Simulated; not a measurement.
# Co2B2O6Sb, a composed functional: a self-consistent calculation at fixed positions

Program: an electronic-structure code (development build), plane waves with its own PAW datasets. The cell is a known structure type with other elements put in, at an estimated volume. It was generated, and needn't be a real material.

## Input

Lengths are in Å, energies in eV and positions fractional. Keys for the starting density, mixing and convergence are left out.

```yaml
crystal:
  lattice:
    - [2.37375205, 4.11145576, 0.0]
    - [-2.37375205, 4.11145576, 0.0]
    - [0.0, -2.74097117, 4.89293231]
  atoms:
    - { symbol: Co, position: [0.22414, 0.22414, 0.67242] }
    - { symbol: Co, position: [0.77586, 0.77586, 0.32758] }
    - { symbol: B, position: [0.4099, 0.4099, 0.2297] }
    - { symbol: B, position: [0.5901, 0.5901, 0.7703] }
    - { symbol: O, position: [0.2606, 0.7083, 0.2295] }
    - { symbol: O, position: [0.2606, 0.2606, 0.2295] }
    - { symbol: O, position: [0.7083, 0.2606, 0.2295] }
    - { symbol: O, position: [0.7394, 0.2917, 0.7705] }
    - { symbol: O, position: [0.2917, 0.7394, 0.7705] }
    - { symbol: O, position: [0.7394, 0.7394, 0.7705] }
    - { symbol: Sb, position: [0.0, 0.0, 0.0] }
kpoints:
  mp_grid: { grid: [5, 5, 4], shift: [0.0, 0.0, 0.0] }
magnetization:
  spin_polarized: false
scf:
  occupations: { method: fermi_dirac }
  lower_state_search: "off"
hamiltonian:
  pseudopotentials: { kind: paw }
  xc: { exchange: b88, correlation: pbe }
basis:
  ecutwfc: 420
```

## Result

- Free energy: -20484.0610 eV per cell, -1862.1874 eV per atom (its zero depends on the PAW datasets)
- Energy extrapolated to zero smearing: -20483.7806 eV per cell
- Valence electrons: 91
- k-points at the start of the run: 33
- Spin: not polarised

Electrons near each atom are the smooth valence density's integral over a sphere (radii in Å: Co 1.39, B 1.15, O 0.95, Sb 1.40). The spheres may overlap, only waves up to 11 Å⁻¹ are summed, and the values aren't ionic charges.

| Atom | Electrons |
|---|---|
| Co 1 | 16.22 |
| Co 2 | 16.22 |
| B 3 | 7.62 |
| B 4 | 7.62 |
| O 5 | 6.15 |
| O 6 | 6.15 |
| O 7 | 6.15 |
| O 8 | 6.15 |
| O 9 | 6.15 |
| O 10 | 6.15 |
| Sb 11 | 14.82 |

Long-wave Fourier components of the smooth valence density, as its integral over the cell times exp(-iG·r), in electrons:

| h k l | d, Å | Re | Im |
|---|---|---|---|
| 0 0 1 | 4.893 | 2.33 | 0.00 |
| 0 1 0 | 3.959 | 8.13 | 0.00 |
| 1 1 -1 | 3.959 | 8.13 | 0.00 |
| 1 0 0 | 3.959 | 8.13 | 0.00 |
| 0 1 -1 | 3.587 | -5.31 | 0.00 |
| 1 1 0 | 3.587 | -5.31 | 0.00 |
| 1 0 -1 | 3.587 | -5.31 | 0.00 |
| 0 1 1 | 2.738 | 16.8 | 0.00 |
| 1 0 1 | 2.738 | 16.8 | 0.00 |
| 1 1 -2 | 2.738 | 16.8 | 0.00 |
| 0 0 2 | 2.446 | -29.4 | 0.00 |
| 0 1 -2 | 2.389 | 29.8 | 0.00 |
| 1 1 1 | 2.389 | 29.8 | 0.00 |
| 1 0 -2 | 2.389 | 29.8 | 0.00 |

This state isn't known to be the ground state.
